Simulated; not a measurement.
# Al2Sb2Sr, PBE: a self-consistent calculation at fixed positions

Program: an electronic-structure code (development build), plane waves with its own PAW datasets. The cell is a known structure type with other elements put in, at an estimated volume. It was generated, and needn't be a real material.

## Input

Lengths are in Å, energies in eV and positions fractional. Keys for the starting density, mixing and convergence are left out.

```yaml
crystal:
  lattice:
    - [4.737713, 0.0, 0.0]
    - [-2.368857, 4.102981, 0.0]
    - [0.0, 0.0, 7.892829]
  atoms:
    - { symbol: Al, position: [0.3333, 0.6667, 0.6286] }
    - { symbol: Al, position: [0.6667, 0.3333, 0.3714] }
    - { symbol: Sb, position: [0.3333, 0.6667, 0.2571] }
    - { symbol: Sb, position: [0.6667, 0.3333, 0.7429] }
    - { symbol: Sr, position: [0.0, 0.0, 0.0] }
kpoints:
  mp_grid: { grid: [5, 5, 3], shift: [0.0, 0.0, 0.5] }
magnetization:
  spin_polarized: false
scf:
  occupations: { method: fermi_dirac }
  lower_state_search: "off"
hamiltonian:
  pseudopotentials: { kind: paw }
  xc: pbe
basis:
  ecutwfc: 420
```

## Result

- Free energy: -17589.4607 eV per cell, -3517.8921 eV per atom (its zero depends on the PAW datasets)
- Energy extrapolated to zero smearing: -17589.4130 eV per cell
- Valence electrons: 46
- k-points at the start of the run: 24
- Spin: not polarised

Electrons near each atom are the smooth valence density's integral over a sphere (radii in Å: Al 1.40, Sb 1.40, Sr 1.40). The spheres may overlap, only waves up to 11 Å⁻¹ are summed, and the values aren't ionic charges.

| Atom | Electrons |
|---|---|
| Al 1 | 1.83 |
| Al 2 | 1.83 |
| Sb 3 | 13.16 |
| Sb 4 | 13.16 |
| Sr 5 | 8.01 |

Long-wave Fourier components of the smooth valence density, as its integral over the cell times exp(-iG·r), in electrons:

| h k l | d, Å | Re | Im |
|---|---|---|---|
| 0 0 1 | 7.893 | 4.11 | 0.00 |
| 0 1 0 | 4.103 | -6.03 | 0.00 |
| 1 0 0 | 4.103 | -6.03 | 0.00 |
| 1 -1 0 | 4.103 | -6.04 | 0.00 |
| 0 0 2 | 3.946 | -15.6 | 0.00 |
| 0 1 1 | 3.640 | 23.3 | 0.00 |
| 0 1 -1 | 3.640 | -9.98 | 0.00 |
| 1 0 1 | 3.640 | -9.98 | 0.00 |
| 1 0 -1 | 3.640 | 23.3 | 0.00 |
| 1 -1 1 | 3.640 | 23.3 | 0.00 |
| 1 -1 -1 | 3.640 | -9.98 | 0.00 |
| 0 1 2 | 2.844 | 12.1 | 0.00 |
| 0 1 -2 | 2.844 | 13.5 | 0.00 |
| 1 0 2 | 2.844 | 13.5 | 0.00 |

This state isn't known to be the ground state.
